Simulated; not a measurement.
# SnF4, r2SCAN: a self-consistent calculation at fixed positions

Program: an electronic-structure code (development build), plane waves with its own PAW datasets. The system is an isolated atom, molecule or cluster in a periodic box.

## Input

Lengths are in Å, energies in eV and positions fractional. Keys for the starting density, mixing and convergence are left out.

```yaml
crystal:
  lattice:
    - [12.984377, 0.0, 0.0]
    - [0.0, 13.421465, 0.0]
    - [0.0, 0.0, 12.89683]
  atoms:
    - { symbol: Sn, position: [0.470257153, 0.486633038, 0.550124929] }
    - { symbol: F, position: [0.395460996, 0.382582292, 0.601854527] }
    - { symbol: F, position: [0.604539004, 0.484600642, 0.590842147] }
    - { symbol: F, position: [0.403945043, 0.617417708, 0.599957643] }
    - { symbol: F, position: [0.466695058, 0.478507839, 0.398145473] }
kpoints:
  mp_grid: { grid: [1, 1, 1], shift: [0.0, 0.0, 0.0] }
magnetization:
  spin_polarized: true
scf:
  occupations: { method: fermi_dirac }
hamiltonian:
  pseudopotentials: { kind: paw }
  xc: r2scan
total_charge: 1
basis:
  ecutwfc: 500
```

## Result

- Free energy: -9265.1429 eV per cell, -1853.0286 eV per atom (its zero depends on the PAW datasets)
- Energy extrapolated to zero smearing: -9265.0425 eV per cell
- Valence electrons: 41
- k-points at the start of the run: 1
- Spin: collinear
- Total spin moment of the cell: about 1.0 μB

Electrons near each atom are the smooth valence density's integral over a sphere (radii in Å: Sn 1.40, F 0.96). The spheres may overlap, only waves up to 11 Å⁻¹ are summed, and the values aren't ionic charges. The spin moments are the program's own, from other spheres that don't overlap.

| Atom | Electrons | Spin moment, μB |
|---|---|---|
| Sn 1 | 12.81 | 0.00 |
| F 2 | 6.69 | 0.09 |
| F 3 | 6.69 | 0.08 |
| F 4 | 6.47 | 0.44 |
| F 5 | 6.55 | 0.30 |

Long-wave Fourier components of the smooth valence density, as its integral over the cell times exp(-iG·r), in electrons:

| h k l | d, Å | Re | Im |
|---|---|---|---|
| 0 1 0 | 13.421 | -36.5 | -2.74 |
| 1 0 0 | 12.984 | -35.7 | -7.65 |
| 0 0 1 | 12.897 | -34.4 | 11.7 |
| 1 1 0 | 9.332 | 31.8 | 7.75 |
| 1 -1 0 | 9.332 | 32.3 | 3.06 |
| 0 1 1 | 9.299 | 31.0 | -7.09 |
| 0 1 -1 | 9.299 | 30.6 | 11.7 |
| 1 0 1 | 9.150 | 32.4 | -2.95 |
| 1 0 -1 | 9.150 | 27.7 | 15.4 |
| 1 1 1 | 7.560 | -28.1 | 1.02 |
| 1 1 -1 | 7.560 | -25.8 | -13.8 |
| 1 -1 1 | 7.560 | -28.3 | 4.78 |
| 1 -1 -1 | 7.560 | -26.3 | -9.66 |
| 0 2 0 | 6.711 | 25.6 | 5.11 |

This state isn't known to be the ground state.
